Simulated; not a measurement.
# GdNbO3, r2SCAN: a self-consistent calculation at fixed positions

Program: an electronic-structure code (development build), plane waves with its own PAW datasets. The cell is a known structure type with other elements put in, at an estimated volume. It was generated, and needn't be a real material.

## Input

Lengths are in Å, energies in eV and positions fractional. Keys for the starting density, mixing and convergence are left out.

```yaml
crystal:
  lattice:
    - [3.85122801, 0.0, 0.0]
    - [0.0, 3.85122801, 0.0]
    - [0.0, 0.0, 3.85122801]
  atoms:
    - { symbol: Gd, position: [0.0, 0.0, 0.0] }
    - { symbol: Nb, position: [0.5, 0.5, 0.5] }
    - { symbol: O, position: [0.5, 0.0, 0.5] }
    - { symbol: O, position: [0.0, 0.5, 0.5] }
    - { symbol: O, position: [0.5, 0.5, 0.0] }
kpoints:
  mp_grid: { grid: [5, 5, 5], shift: [0.0, 0.0, 0.0] }
magnetization:
  spin_polarized: false
scf:
  occupations: { method: fermi_dirac, width: 0.1255 }
  lower_state_search: standard
hamiltonian:
  pseudopotentials: { kind: paw }
  xc: r2scan
basis:
  ecutwfc: 500
```

## Result

- Free energy: -15614.3364 eV per cell, -3122.8673 eV per atom (its zero depends on the PAW datasets)
- Energy extrapolated to zero smearing: -15614.2831 eV per cell
- Valence electrons: 49
- k-points at the start of the run: 63 (the crystal's symmetry wasn't imposed)
- Spin: not polarised

Electrons near each atom are the smooth valence density's integral over a sphere (radii in Å: Gd 1.40, Nb 1.40, O 0.95). The spheres may overlap, only waves up to 11 Å⁻¹ are summed, and the values aren't ionic charges.

| Atom | Electrons |
|---|---|
| Gd 1 | 15.89 |
| Nb 2 | 12.88 |
| O 3 | 5.91 |
| O 4 | 5.91 |
| O 5 | 5.91 |

Long-wave Fourier components of the smooth valence density, as its integral over the cell times exp(-iG·r), in electrons:

| h k l | d, Å | Re | Im |
|---|---|---|---|
| 0 0 1 | 3.851 | -0.92 | 0.00 |
| 0 1 0 | 3.851 | -0.92 | 0.00 |
| 1 0 0 | 3.851 | -0.92 | 0.00 |
| 0 1 1 | 2.723 | 11.6 | 0.00 |
| 0 1 -1 | 2.723 | 11.6 | 0.00 |
| 1 0 1 | 2.723 | 11.6 | 0.00 |
| 1 0 -1 | 2.723 | 11.6 | 0.00 |
| 1 1 0 | 2.723 | 11.6 | 0.00 |
| 1 -1 0 | 2.723 | 11.6 | 0.00 |
| 1 1 1 | 2.224 | 13.8 | 0.00 |
| 1 1 -1 | 2.224 | 13.8 | 0.00 |
| 1 -1 1 | 2.224 | 13.8 | 0.00 |
| 1 -1 -1 | 2.224 | 13.8 | 0.00 |
| 0 0 2 | 1.926 | 18.5 | 0.00 |

This state isn't known to be the ground state.
